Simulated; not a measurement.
# ZrSb2Cd2, PBE: a self-consistent calculation at fixed positions

Program: an electronic-structure code (development build), plane waves with its own PAW datasets. The cell is a known structure type with other elements put in, at an estimated volume. It was generated, and needn't be a real material.

## Input

Lengths are in Å, energies in eV and positions fractional. Keys for the starting density, mixing and convergence are left out.

```yaml
crystal:
  lattice:
    - [0.0, 4.658389, 0.0]
    - [4.658389, 0.0, 0.0]
    - [2.329195, 2.329195, -5.940468]
  atoms:
    - { symbol: Zr, position: [0.0, 0.0, 0.0] }
    - { symbol: Sb, position: [0.391, 0.391, 0.218] }
    - { symbol: Sb, position: [0.609, 0.609, 0.782] }
    - { symbol: Cd, position: [0.75, 0.25, 0.5] }
    - { symbol: Cd, position: [0.25, 0.75, 0.5] }
kpoints:
  mp_grid: { grid: [4, 4, 3], shift: [0.5, 0.5, 0.0] }
magnetization:
  spin_polarized: false
scf:
  occupations: { method: fermi_dirac, width: 0.0105 }
  lower_state_search: "off"
hamiltonian:
  pseudopotentials: { kind: paw }
  xc: pbe
basis:
  ecutwfc: 420
```

## Result

- Free energy: -33659.0004 eV per cell, -6731.8001 eV per atom (its zero depends on the PAW datasets)
- Energy extrapolated to zero smearing: -33658.9976 eV per cell
- Valence electrons: 82
- k-points at the start of the run: 16
- Spin: not polarised

Electrons near each atom are the smooth valence density's integral over a sphere (radii in Å: Zr 1.40, Sb 1.40, Cd 1.40). The spheres may overlap, only waves up to 11 Å⁻¹ are summed, and the values aren't ionic charges.

| Atom | Electrons |
|---|---|
| Zr 1 | 9.72 |
| Sb 2 | 13.25 |
| Sb 3 | 13.25 |
| Cd 4 | 18.79 |
| Cd 5 | 18.79 |

Long-wave Fourier components of the smooth valence density, as its integral over the cell times exp(-iG·r), in electrons:

| h k l | d, Å | Re | Im |
|---|---|---|---|
| 0 0 1 | 5.941 | -20.9 | 0.00 |
| 0 1 0 | 4.337 | -9.37 | 0.00 |
| 0 1 1 | 4.337 | -9.37 | 0.00 |
| 1 0 0 | 4.337 | -9.37 | 0.00 |
| 1 0 1 | 4.337 | -9.37 | 0.00 |
| 1 1 1 | 3.294 | -2.95 | 0.00 |
| 1 -1 0 | 3.294 | -2.97 | 0.00 |
| 0 1 2 | 3.017 | 14.1 | 0.00 |
| 1 0 2 | 3.017 | 14.1 | 0.00 |
| 0 1 -1 | 3.017 | 14.1 | 0.00 |
| 1 0 -1 | 3.017 | 14.1 | 0.00 |
| 0 0 2 | 2.970 | 16.2 | 0.00 |
| 1 1 0 | 2.881 | 35.1 | 0.00 |
| 1 1 2 | 2.881 | 35.1 | 0.00 |

This state isn't known to be the ground state.
